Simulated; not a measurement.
# SeSc, Hartree-Fock: a self-consistent calculation at fixed positions

Program: an electronic-structure code (development build), plane waves with its own PAW datasets. The cell matches entry 1537916 of the Crystallography Open Database, at 1.041 times its volume per atom.

## Input

Lengths are in Å, energies in eV and positions fractional. Keys for the starting density, mixing and convergence are left out.

```yaml
crystal:
  lattice:
    - [0.0, 2.755016, 2.755016]
    - [2.755016, 0.0, 2.755016]
    - [2.755016, 2.755016, 0.0]
  atoms:
    - { symbol: Se, position: [0.5, 0.5, 0.5] }
    - { symbol: Sc, position: [0.0, 0.0, 0.0] }
kpoints:
  mp_grid: { grid: [3, 3, 3], shift: [0, 0, 0] }
magnetization:
  spin_polarized: false
scf:
  occupations: { method: methfessel_paxton, width: 0.2474 }
hamiltonian:
  pseudopotentials: { kind: paw }
  xc: hf
basis:
  ecutwfc: 420
```

## Result

The hybrid ran on the mesh above. Its free energy and density were then corrected to a 6×6×6 mesh, by adding the change that a PBE run showed between the two meshes.

- Free energy: -7546.5653 eV per cell, -3773.2826 eV per atom (its zero depends on the PAW datasets)
- Valence electrons: 27
- k-points at the start of the run: 4
- Spin: not polarised

Electrons near each atom are the smooth valence density's integral over a sphere (radii in Å: Se 1.40, Sc 1.40). The spheres may overlap, only waves up to 11 Å⁻¹ are summed, and the values aren't ionic charges.

| Atom | Electrons |
|---|---|
| Se 1 | 15.36 |
| Sc 2 | 9.29 |

Long-wave Fourier components of the smooth valence density, as its integral over the cell times exp(-iG·r), in electrons:

| h k l | d, Å | Re | Im |
|---|---|---|---|
| 0 0 1 | 3.181 | -4.91 | 0.00 |
| 0 1 0 | 3.181 | -4.91 | 0.00 |
| 1 0 0 | 3.181 | -4.91 | 0.00 |
| 1 1 1 | 3.181 | -4.91 | 0.00 |
| 0 1 1 | 2.755 | 16.0 | 0.00 |
| 1 0 1 | 2.755 | 16.0 | 0.00 |
| 1 1 0 | 2.755 | 16.0 | 0.00 |
| 0 1 -1 | 1.948 | 11.4 | 0.00 |
| 1 0 -1 | 1.948 | 11.4 | 0.00 |
| 1 1 2 | 1.948 | 11.4 | 0.00 |
| 1 2 1 | 1.948 | 11.4 | 0.00 |
| 1 -1 0 | 1.948 | 11.4 | 0.00 |
| 2 1 1 | 1.948 | 11.4 | 0.00 |
| 0 1 2 | 1.661 | -3.30 | 0.00 |

A later search on this cell and these settings reached a state 162 meV per atom lower, so the state above isn't the ground state.
